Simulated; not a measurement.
# C6Cr2, PBE: a self-consistent calculation at fixed positions

Program: an electronic-structure code (development build), plane waves with its own PAW datasets. The cell is a known structure type with other elements put in, then strained and with its atoms displaced. It was generated, and needn't be a real material.

## Input

Lengths are in Å, energies in eV and positions fractional. Keys for the starting density, mixing and convergence are left out.

```yaml
crystal:
  lattice:
    - [2.145119, -4.165113, 0.00733]
    - [2.136413, -1.522593, -3.88224]
    - [5.101955, 0.012352, 0.019874]
  atoms:
    - { symbol: C, position: [0.41066, 0.746303, 0.744765] }
    - { symbol: C, position: [0.138063, 0.401925, 0.745537] }
    - { symbol: C, position: [0.726492, 0.107471, 0.75308] }
    - { symbol: C, position: [0.610282, 0.253146, 0.242479] }
    - { symbol: C, position: [0.852579, 0.630838, 0.255574] }
    - { symbol: C, position: [0.235626, 0.886391, 0.289961] }
    - { symbol: Cr, position: [0.037729, 0.967473, 0.998716] }
    - { symbol: Cr, position: [0.488091, 0.502528, 0.513107] }
kpoints:
  mp_grid: { grid: [5, 5, 4], shift: [0.0, 0.0, 0.5] }
magnetization:
  spin_polarized: false
scf:
  occupations: { method: fermi_dirac }
  lower_state_search: "off"
hamiltonian:
  pseudopotentials: { kind: paw }
  xc: pbe
basis:
  ecutwfc: 420
```

## Result

- Free energy: -8239.7135 eV per cell, -1029.9642 eV per atom (its zero depends on the PAW datasets)
- Energy extrapolated to zero smearing: -8239.6377 eV per cell
- Valence electrons: 52
- k-points at the start of the run: 50
- Spin: not polarised

Electrons near each atom are the smooth valence density's integral over a sphere (radii in Å: C 1.06, Cr 1.40). The spheres may overlap, only waves up to 11 Å⁻¹ are summed, and the values aren't ionic charges.

| Atom | Electrons |
|---|---|
| C 1 | 3.71 |
| C 2 | 3.68 |
| C 3 | 3.46 |
| C 4 | 3.38 |
| C 5 | 3.61 |
| C 6 | 3.59 |
| Cr 7 | 15.13 |
| Cr 8 | 16.25 |

Long-wave Fourier components of the smooth valence density, as its integral over the cell times exp(-iG·r), in electrons:

| h k l | d, Å | Re | Im |
|---|---|---|---|
| 0 0 1 | 4.343 | -0.81 | 1.14 |
| 0 1 0 | 3.890 | -0.30 | 2.94 |
| 1 0 0 | 3.881 | -1.48 | -3.04 |
| 1 1 1 | 3.864 | -1.12 | -0.04 |
| 1 0 1 | 3.452 | 22.1 | -2.35 |
| 1 1 0 | 3.450 | 21.7 | 0.85 |
| 0 1 1 | 3.440 | 21.4 | 0.26 |
| 0 1 -1 | 2.551 | 15.3 | 1.93 |
| 1 0 -1 | 2.541 | 14.7 | 0.44 |
| 1 1 2 | 2.532 | 16.5 | -1.10 |
| 1 -1 0 | 2.351 | 11.0 | -2.60 |
| 1 2 1 | 2.343 | 10.8 | 1.42 |
| 2 1 1 | 2.342 | 10.0 | -1.57 |
| 1 1 -1 | 2.198 | 0.27 | -0.68 |

This state isn't known to be the ground state.
